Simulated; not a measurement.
# Se2Lu2F2, r2SCAN: a self-consistent calculation at fixed positions

Program: an electronic-structure code (development build), plane waves with its own PAW datasets. The cell is a known structure type with other elements put in, at an estimated volume, with no exact symmetry. It was generated, and needn't be a real material.

## Input

Lengths are in Å, energies in eV and positions fractional. Keys for the starting density, mixing and convergence are left out.

```yaml
crystal:
  lattice:
    - [4.10096281, -0.01716106, 0.03545967]
    - [-2.06534266, 3.63000532, 0.05380366]
    - [-1.98219164, 1.38633367, 8.22528067]
  atoms:
    - { symbol: Se, position: [0.419334, 0.629232, 0.161967] }
    - { symbol: Se, position: [0.568211, 0.406175, 0.803749] }
    - { symbol: Lu, position: [0.458906, 0.418377, 0.505497] }
    - { symbol: F, position: [0.161958, 0.929963, 0.441997] }
    - { symbol: F, position: [0.861366, 0.135181, 0.514424] }
    - { symbol: Lu, position: [0.969481, 0.927351, 0.030876] }
kpoints:
  mp_grid: { grid: [5, 5, 3], shift: [0.0, 0.5, 0.5] }
magnetization:
  spin_polarized: false
scf:
  occupations: { method: fermi_dirac }
  lower_state_search: "off"
hamiltonian:
  pseudopotentials: { kind: paw }
  xc: r2scan
basis:
  ecutwfc: 500
```

## Result

- Free energy: -42073.2601 eV per cell, -7012.2100 eV per atom (its zero depends on the PAW datasets)
- Energy extrapolated to zero smearing: -42073.2601 eV per cell
- Valence electrons: 96
- k-points at the start of the run: 38
- Spin: not polarised

Electrons near each atom are the smooth valence density's integral over a sphere (radii in Å: Se 1.40, Lu 1.40, F 0.96). The spheres may overlap, only waves up to 11 Å⁻¹ are summed, and the values aren't ionic charges.

| Atom | Electrons |
|---|---|
| Se 1 | 15.46 |
| Se 2 | 15.21 |
| Lu 3 | 23.08 |
| F 4 | 6.81 |
| F 5 | 6.77 |
| Lu 6 | 22.94 |

Long-wave Fourier components of the smooth valence density, as its integral over the cell times exp(-iG·r), in electrons:

| h k l | d, Å | Re | Im |
|---|---|---|---|
| 0 0 1 | 8.213 | -0.59 | -4.01 |
| 0 0 2 | 4.107 | 32.9 | -9.30 |
| 0 1 0 | 3.560 | -8.59 | -0.81 |
| 1 -1 -1 | 3.546 | -12.8 | 2.06 |
| 1 0 0 | 3.535 | -14.4 | -2.55 |
| 0 1 1 | 3.511 | 32.9 | 13.9 |
| 1 -1 0 | 3.435 | 44.6 | -8.05 |
| 1 0 -1 | 3.383 | 30.4 | 13.0 |
| 1 0 1 | 3.127 | 8.55 | 0.73 |
| 1 -1 -2 | 3.102 | 7.94 | 1.07 |
| 0 1 -1 | 3.067 | -0.75 | 27.5 |
| 0 1 2 | 2.975 | 28.0 | -3.56 |
| 1 -1 1 | 2.891 | 17.4 | 2.23 |
| 1 0 -2 | 2.836 | 18.7 | -0.31 |

This state isn't known to be the ground state.
